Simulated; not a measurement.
# In4Sb10, r2SCAN: a self-consistent calculation at fixed positions

Program: an electronic-structure code (development build), plane waves with its own PAW datasets. The cell is a known structure type with other elements put in, at an estimated volume. It was generated, and needn't be a real material.

## Input

Lengths are in Å, energies in eV and positions fractional. Keys for the starting density, mixing and convergence are left out.

```yaml
crystal:
  lattice:
    - [10.600298, 0.0, 0.0]
    - [0.0, 10.600298, 0.0]
    - [0.0, 0.0, 3.183163]
  atoms:
    - { symbol: In, position: [0.3197, 0.8197, 0.5] }
    - { symbol: In, position: [0.1803, 0.3197, 0.5] }
    - { symbol: In, position: [0.6803, 0.1803, 0.5] }
    - { symbol: In, position: [0.8197, 0.6803, 0.5] }
    - { symbol: Sb, position: [0.29368, 0.5603, 0.0] }
    - { symbol: Sb, position: [0.4397, 0.29368, 0.0] }
    - { symbol: Sb, position: [0.70632, 0.4397, 0.0] }
    - { symbol: Sb, position: [0.5603, 0.70632, 0.0] }
    - { symbol: Sb, position: [0.79368, 0.9397, 0.0] }
    - { symbol: Sb, position: [0.9397, 0.20632, 0.0] }
    - { symbol: Sb, position: [0.20632, 0.0603, 0.0] }
    - { symbol: Sb, position: [0.0603, 0.79368, 0.0] }
    - { symbol: Sb, position: [0.5, 0.0, 0.0] }
    - { symbol: Sb, position: [0.0, 0.5, 0.0] }
kpoints:
  mp_grid: { grid: [2, 2, 6], shift: [0.0, 0.0, 0.5] }
magnetization:
  spin_polarized: false
scf:
  occupations: { method: fermi_dirac }
  lower_state_search: "off"
hamiltonian:
  pseudopotentials: { kind: paw }
  xc: r2scan
basis:
  ecutwfc: 500
```

## Result

- Free energy: -87435.0571 eV per cell, -6245.3612 eV per atom (its zero depends on the PAW datasets)
- Energy extrapolated to zero smearing: -87434.9479 eV per cell
- Valence electrons: 202
- k-points at the start of the run: 9
- Spin: not polarised

Electrons near each atom are the smooth valence density's integral over a sphere (radii in Å: In 1.40, Sb 1.40). The spheres may overlap, only waves up to 11 Å⁻¹ are summed, and the values aren't ionic charges.

| Atom | Electrons |
|---|---|
| In 1 | 11.48 |
| In 2 | 11.48 |
| In 3 | 11.48 |
| In 4 | 11.48 |
| Sb 5 | 13.02 |
| Sb 6 | 13.02 |
| Sb 7 | 13.02 |
| Sb 8 | 13.02 |
| Sb 9 | 13.02 |
| Sb 10 | 13.02 |
| Sb 11 | 13.02 |
| Sb 12 | 13.02 |
| Sb 13 | 13.07 |
| Sb 14 | 13.07 |

Long-wave Fourier components of the smooth valence density, as its integral over the cell times exp(-iG·r), in electrons:

| h k l | d, Å | Re | Im |
|---|---|---|---|
| 1 1 0 | 7.495 | -8.18 | 0.00 |
| 1 -1 0 | 7.495 | -8.18 | 0.00 |
| 0 2 0 | 5.300 | -8.76 | 0.00 |
| 2 0 0 | 5.300 | -8.76 | 0.00 |
| 1 2 0 | 4.741 | 6.13 | 0.00 |
| 1 -2 0 | 4.741 | -6.13 | 0.00 |
| 2 1 0 | 4.741 | -6.13 | 0.00 |
| 2 -1 0 | 4.741 | 6.13 | 0.00 |
| 2 2 0 | 3.748 | -16.1 | 0.00 |
| 2 -2 0 | 3.748 | -16.1 | 0.00 |
| 1 3 0 | 3.352 | -27.6 | 0.00 |
| 1 -3 0 | 3.352 | -27.6 | 0.00 |
| 3 1 0 | 3.352 | -27.6 | 0.00 |
| 3 -1 0 | 3.352 | -27.6 | 0.00 |

This state isn't known to be the ground state.
